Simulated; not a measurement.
# Pb4Te2Ga10, PBE: a self-consistent calculation at fixed positions

Program: an electronic-structure code (development build), plane waves with its own PAW datasets. The cell is a known structure type with other elements put in, at an estimated volume. It was generated, and needn't be a real material.

## Input

Lengths are in Å, energies in eV and positions fractional. Keys for the starting density, mixing and convergence are left out.

```yaml
crystal:
  lattice:
    - [0.0, 6.322068, 0.0]
    - [4.028512, -3.161034, 6.027085]
    - [4.308382, 3.161034, -6.027085]
  atoms:
    - { symbol: Pb, position: [0.34399, 0.68034, 0.00216] }
    - { symbol: Pb, position: [0.66581, 0.81966, 0.49784] }
    - { symbol: Pb, position: [0.65601, 0.31966, 0.99784] }
    - { symbol: Pb, position: [0.33419, 0.18034, 0.50216] }
    - { symbol: Te, position: [0.0, 0.0, 0.0] }
    - { symbol: Te, position: [0.0, 0.5, 0.5] }
    - { symbol: Ga, position: [0.239, 0.0143, 0.1309] }
    - { symbol: Ga, position: [0.3556, 0.4857, 0.3691] }
    - { symbol: Ga, position: [0.761, 0.9857, 0.8691] }
    - { symbol: Ga, position: [0.6444, 0.5143, 0.6309] }
    - { symbol: Ga, position: [0.7227, 0.8026, 0.128] }
    - { symbol: Ga, position: [0.0481, 0.6974, 0.372] }
    - { symbol: Ga, position: [0.2773, 0.1974, 0.872] }
    - { symbol: Ga, position: [0.9519, 0.3026, 0.628] }
    - { symbol: Ga, position: [0.1256, 0.75, 0.75] }
    - { symbol: Ga, position: [0.8744, 0.25, 0.25] }
kpoints:
  mp_grid: { grid: [3, 3, 3], shift: [0.0, 0.0, 0.0] }
magnetization:
  spin_polarized: false
scf:
  occupations: { method: fermi_dirac }
  lower_state_search: "off"
hamiltonian:
  pseudopotentials: { kind: paw }
  xc: pbe
basis:
  ecutwfc: 420
```

## Result

- Free energy: -99382.6641 eV per cell, -6211.4165 eV per atom (its zero depends on the PAW datasets)
- Energy extrapolated to zero smearing: -99382.5639 eV per cell
- Valence electrons: 218
- k-points at the start of the run: 10
- Spin: not polarised

Electrons near each atom are the smooth valence density's integral over a sphere (radii in Å: Pb 1.40, Te 1.40, Ga 1.40). The spheres may overlap, only waves up to 11 Å⁻¹ are summed, and the values aren't ionic charges.

| Atom | Electrons |
|---|---|
| Pb 1 | 12.18 |
| Pb 2 | 12.18 |
| Pb 3 | 12.18 |
| Pb 4 | 12.18 |
| Te 5 | 15.87 |
| Te 6 | 15.87 |
| Ga 7 | 12.62 |
| Ga 8 | 12.62 |
| Ga 9 | 12.62 |
| Ga 10 | 12.62 |
| Ga 11 | 12.56 |
| Ga 12 | 12.56 |
| Ga 13 | 12.56 |
| Ga 14 | 12.56 |
| Ga 15 | 12.72 |
| Ga 16 | 12.72 |

Long-wave Fourier components of the smooth valence density, as its integral over the cell times exp(-iG·r), in electrons:

| h k l | d, Å | Re | Im |
|---|---|---|---|
| 0 1 -1 | 6.027 | 43.5 | 0.00 |
| 1 0 0 | 5.599 | 24.0 | 0.00 |
| 1 -1 1 | 5.599 | 24.0 | 0.00 |
| 1 0 1 | 5.037 | -10.4 | 0.00 |
| 1 -1 0 | 5.037 | 10.4 | 0.00 |
| 0 1 1 | 4.167 | 50.1 | 0.00 |
| 1 0 -1 | 3.892 | -5.32 | 0.00 |
| 1 -1 2 | 3.892 | 5.32 | 0.00 |
| 1 1 0 | 3.839 | 4.25 | 0.00 |
| 1 -2 1 | 3.839 | -4.25 | 0.00 |
| 0 0 2 | 3.466 | 31.4 | 0.00 |
| 0 2 0 | 3.391 | -12.7 | 0.00 |
| 1 1 -1 | 3.391 | 33.6 | 0.00 |
| 1 -2 2 | 3.391 | 33.6 | 0.00 |

This state isn't known to be the ground state.
